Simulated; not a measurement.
# Hg2Ag4Br4S2, PBE with spin-orbit coupling: a self-consistent calculation at fixed positions

Program: an electronic-structure code (development build), plane waves with its own PAW datasets. The cell is a known structure type with other elements put in, then strained and with its atoms displaced. It was generated, and needn't be a real material.

## Input

Lengths are in Å, energies in eV and positions fractional. Keys for the starting density, mixing and convergence are left out.

```yaml
crystal:
  lattice:
    - [0.101071, 7.239157, -0.025545]
    - [6.581563, -3.525922, -0.005262]
    - [0.018506, 0.024291, -6.852387]
  atoms:
    - { symbol: Hg, position: [0.036838, 0.044005, 0.058346] }
    - { symbol: Hg, position: [0.95333, 0.983219, 0.574557] }
    - { symbol: Ag, position: [0.487328, 0.698197, 0.229373] }
    - { symbol: Ag, position: [0.479785, 0.325723, 0.747485] }
    - { symbol: Ag, position: [0.84456, 0.349783, 0.245752] }
    - { symbol: Ag, position: [0.104272, 0.659045, 0.69696] }
    - { symbol: Br, position: [0.460648, 0.315364, 0.328055] }
    - { symbol: Br, position: [0.536724, 0.699776, 0.808924] }
    - { symbol: Br, position: [0.133943, 0.648666, 0.318146] }
    - { symbol: Br, position: [0.842258, 0.273456, 0.855853] }
    - { symbol: S, position: [0.749895, 0.000456, 0.324366] }
    - { symbol: S, position: [0.210549, 0.982391, 0.817566] }
kpoints:
  mp_grid: { grid: [3, 3, 3], shift: [0.0, 0.0, 0.0] }
magnetization:
  noncollinear: true
  spin_orbit: true
scf:
  occupations: { method: fermi_dirac }
hamiltonian:
  pseudopotentials: { kind: paw_fr }
  xc: pbe
basis:
  ecutwfc: 420
```

## Result

- Free energy: -71020.2471 eV per cell, -5918.3539 eV per atom (its zero depends on the PAW datasets)
- Energy extrapolated to zero smearing: -71020.2464 eV per cell
- Valence electrons: 156
- k-points at the start of the run: 14
- Spin: spinor wavefunctions, with every site's spin moment under 0.01 μB

Electrons near each atom are the smooth valence density's integral over a sphere (radii in Å: Hg 1.40, Ag 1.40, Br 1.40, S 1.32). The spheres may overlap, only waves up to 11 Å⁻¹ are summed, and the values aren't ionic charges.

| Atom | Electrons |
|---|---|
| Hg 1 | 18.61 |
| Hg 2 | 18.61 |
| Ag 3 | 18.12 |
| Ag 4 | 17.95 |
| Ag 5 | 18.21 |
| Ag 6 | 18.03 |
| Br 7 | 6.05 |
| Br 8 | 6.05 |
| Br 9 | 6.32 |
| Br 10 | 6.06 |
| S 11 | 5.48 |
| S 12 | 5.55 |

Long-wave Fourier components of the smooth valence density, as its integral over the cell times exp(-iG·r), in electrons:

| h k l | d, Å | Re | Im |
|---|---|---|---|
| 0 0 1 | 6.852 | -2.16 | 0.52 |
| 0 1 0 | 6.630 | 3.60 | -1.82 |
| 1 0 0 | 6.429 | 20.2 | 1.91 |
| 1 -1 0 | 6.279 | 11.9 | 2.56 |
| 0 1 1 | 4.777 | 2.95 | -5.68 |
| 0 1 -1 | 4.752 | 3.35 | -11.9 |
| 1 0 1 | 4.709 | 15.0 | 1.27 |
| 1 0 -1 | 4.668 | -22.0 | -6.95 |
| 1 -1 1 | 4.637 | 34.5 | 12.4 |
| 1 -1 -1 | 4.621 | -25.1 | -6.41 |
| 1 1 0 | 3.820 | 49.4 | 1.14 |
| 1 -2 0 | 3.726 | 64.6 | 13.3 |
| 2 -1 0 | 3.618 | -24.6 | -8.23 |
| 0 0 2 | 3.426 | -45.0 | -17.0 |

This state isn't known to be the ground state.
